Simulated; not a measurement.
# Ir2S, r2SCAN: a self-consistent calculation at fixed positions

Program: an electronic-structure code (development build), plane waves with its own PAW datasets. The cell is a known structure type with other elements put in, at an estimated volume. It was generated, and needn't be a real material.

## Input

Lengths are in Å, energies in eV and positions fractional. Keys for the starting density, mixing and convergence are left out.

```yaml
crystal:
  lattice:
    - [0.0, 2.976223, 2.976223]
    - [2.976223, 0.0, 2.976223]
    - [2.976223, 2.976223, 0.0]
  atoms:
    - { symbol: Ir, position: [0.25, 0.25, 0.25] }
    - { symbol: Ir, position: [0.75, 0.75, 0.75] }
    - { symbol: S, position: [0.0, 0.0, 0.0] }
kpoints:
  mp_grid: { grid: [5, 5, 5], shift: [0.0, 0.0, 0.0] }
magnetization:
  spin_polarized: false
scf:
  occupations: { method: methfessel_paxton, width: 0.0185 }
  lower_state_search: "off"
hamiltonian:
  pseudopotentials: { kind: paw }
  xc: r2scan
basis:
  ecutwfc: 500
```

## Result

- Free energy: -24801.0995 eV per cell, -8267.0332 eV per atom (its zero depends on the PAW datasets)
- Energy extrapolated to zero smearing: -24801.0995 eV per cell
- Valence electrons: 40
- k-points at the start of the run: 10
- Spin: not polarised

Electrons near each atom are the smooth valence density's integral over a sphere (radii in Å: Ir 1.40, S 1.32). The spheres may overlap, only waves up to 11 Å⁻¹ are summed, and the values aren't ionic charges.

| Atom | Electrons |
|---|---|
| Ir 1 | 15.79 |
| Ir 2 | 15.79 |
| S 3 | 5.44 |

Long-wave Fourier components of the smooth valence density, as its integral over the cell times exp(-iG·r), in electrons:

| h k l | d, Å | Re | Im |
|---|---|---|---|
| 0 1 0 | 3.437 | 3.01 | 0.00 |
| 1 0 0 | 3.437 | 3.01 | 0.00 |
| 1 1 1 | 3.437 | 3.01 | 0.00 |
| 0 0 1 | 3.437 | 3.01 | 0.00 |
| 0 1 1 | 2.976 | -17.3 | 0.00 |
| 1 0 1 | 2.976 | -17.3 | 0.00 |
| 1 1 0 | 2.976 | -17.3 | 0.00 |
| 0 1 -1 | 2.104 | 13.5 | 0.00 |
| 1 0 -1 | 2.104 | 13.5 | 0.00 |
| 1 1 2 | 2.104 | 13.5 | 0.00 |
| 1 2 1 | 2.104 | 13.5 | 0.00 |
| 1 -1 0 | 2.104 | 13.5 | 0.00 |
| 2 1 1 | 2.104 | 13.5 | 0.00 |
| 0 2 1 | 1.795 | 0.32 | 0.00 |

This state isn't known to be the ground state.
